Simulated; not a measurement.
# Sn2Ir2Ba, PBE: a self-consistent calculation at fixed positions

Program: an electronic-structure code (development build), plane waves with its own PAW datasets. The cell is a known structure type with other elements put in, then strained and with its atoms displaced. It was generated, and needn't be a real material.

## Input

Lengths are in Å, energies in eV and positions fractional. Keys for the starting density, mixing and convergence are left out.

```yaml
crystal:
  lattice:
    - [-0.022786, 4.05067, 0.028387]
    - [4.025634, -0.022786, -0.018178]
    - [2.030381, 1.968722, -6.671477]
  atoms:
    - { symbol: Sn, position: [0.358217, 0.407298, 0.258032] }
    - { symbol: Sn, position: [0.594569, 0.607243, 0.744325] }
    - { symbol: Ir, position: [0.807214, 0.182475, 0.531755] }
    - { symbol: Ir, position: [0.211697, 0.71933, 0.516556] }
    - { symbol: Ba, position: [0.973284, 0.947908, 0.023594] }
kpoints:
  mp_grid: { grid: [5, 5, 3], shift: [0.5, 0.0, 0.5] }
magnetization:
  spin_polarized: false
scf:
  occupations: { method: fermi_dirac }
  lower_state_search: "off"
hamiltonian:
  pseudopotentials: { kind: paw }
  xc: pbe
basis:
  ecutwfc: 420
```

## Result

- Free energy: -41867.9791 eV per cell, -8373.5958 eV per atom (its zero depends on the PAW datasets)
- Energy extrapolated to zero smearing: -41867.9300 eV per cell
- Valence electrons: 72
- k-points at the start of the run: 38
- Spin: not polarised

Electrons near each atom are the smooth valence density's integral over a sphere (radii in Å: Sn 1.40, Ir 1.40, Ba 1.40). The spheres may overlap, only waves up to 11 Å⁻¹ are summed, and the values aren't ionic charges.

| Atom | Electrons |
|---|---|
| Sn 1 | 12.63 |
| Sn 2 | 12.82 |
| Ir 3 | 16.27 |
| Ir 4 | 16.26 |
| Ba 5 | 7.50 |

Long-wave Fourier components of the smooth valence density, as its integral over the cell times exp(-iG·r), in electrons:

| h k l | d, Å | Re | Im |
|---|---|---|---|
| 0 0 1 | 6.676 | -23.4 | 3.45 |
| 1 0 0 | 3.891 | -2.20 | -1.73 |
| 0 1 1 | 3.863 | -7.54 | 1.23 |
| 1 0 1 | 3.861 | -15.7 | 0.07 |
| 0 1 0 | 3.845 | -8.45 | 3.18 |
| 0 0 2 | 3.338 | 6.87 | -7.46 |
| 1 0 -1 | 3.016 | 9.62 | 2.37 |
| 0 1 2 | 2.998 | 17.7 | -0.71 |
| 1 0 2 | 2.975 | 23.1 | -1.44 |
| 0 1 -1 | 2.973 | 10.0 | -0.32 |
| 1 -1 0 | 2.871 | 2.18 | 8.86 |
| 1 1 1 | 2.839 | -0.34 | 0.67 |
| 1 -1 -1 | 2.653 | 16.3 | -4.00 |
| 1 -1 1 | 2.623 | 16.8 | -8.23 |

This state isn't known to be the ground state.
